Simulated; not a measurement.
# TbSi2Ag2, PBE: a self-consistent calculation at fixed positions

Program: an electronic-structure code (development build), plane waves with its own PAW datasets. The cell is a crystal's, with a point defect. It was generated, and needn't be a real material.

## Input

Lengths are in Å, energies in eV and positions fractional. Keys for the starting density, mixing and convergence are left out.

```yaml
crystal:
  lattice:
    - [-0.031644, 4.078026, 0.023345]
    - [4.079096, -0.031644, 0.078424]
    - [1.92192, 1.992886, -5.139451]
  atoms:
    - { symbol: Tb, position: [0.007006, 0.998842, 0.981122] }
    - { symbol: Si, position: [0.379317, 0.409376, 0.206371] }
    - { symbol: Ag, position: [0.576234, 0.603787, 0.810567] }
    - { symbol: Si, position: [0.759193, 0.253248, 0.504165] }
    - { symbol: Ag, position: [0.228558, 0.761757, 0.480123] }
kpoints:
  mp_grid: { grid: [5, 5, 4], shift: [0.5, 0.5, 0.5] }
magnetization:
  spin_polarized: false
scf:
  occupations: { method: fermi_dirac }
  lower_state_search: "off"
hamiltonian:
  pseudopotentials: { kind: paw }
  xc: pbe
basis:
  ecutwfc: 420
```

## Result

- Free energy: -26391.3858 eV per cell, -5278.2772 eV per atom (its zero depends on the PAW datasets)
- Energy extrapolated to zero smearing: -26390.9582 eV per cell
- Valence electrons: 65
- k-points at the start of the run: 50
- Spin: not polarised

Electrons near each atom are the smooth valence density's integral over a sphere (radii in Å: Tb 1.40, Si 1.40, Ag 1.40). The spheres may overlap, only waves up to 11 Å⁻¹ are summed, and the values aren't ionic charges.

| Atom | Electrons |
|---|---|
| Tb 1 | 16.93 |
| Si 2 | 4.10 |
| Ag 3 | 18.69 |
| Si 4 | 3.37 |
| Ag 5 | 18.38 |

Long-wave Fourier components of the smooth valence density, as its integral over the cell times exp(-iG·r), in electrons:

| h k l | d, Å | Re | Im |
|---|---|---|---|
| 0 0 1 | 5.187 | 3.54 | 12.5 |
| 0 1 0 | 3.845 | 1.54 | 20.7 |
| 1 0 0 | 3.811 | 1.43 | -7.82 |
| 1 0 1 | 3.779 | -2.91 | 4.73 |
| 0 1 1 | 3.745 | 0.47 | -17.2 |
| 1 -1 0 | 2.906 | 11.3 | -0.77 |
| 1 1 1 | 2.860 | 11.3 | -0.49 |
| 0 1 -1 | 2.689 | 11.5 | -1.37 |
| 1 0 -1 | 2.653 | 11.7 | 19.7 |
| 1 0 2 | 2.622 | 18.3 | -17.8 |
| 0 0 2 | 2.594 | 12.9 | 12.5 |
| 0 1 2 | 2.588 | 9.90 | 2.43 |
| 1 -1 1 | 2.556 | 23.7 | 14.5 |
| 1 1 0 | 2.543 | 26.5 | -9.07 |

This state isn't known to be the ground state.
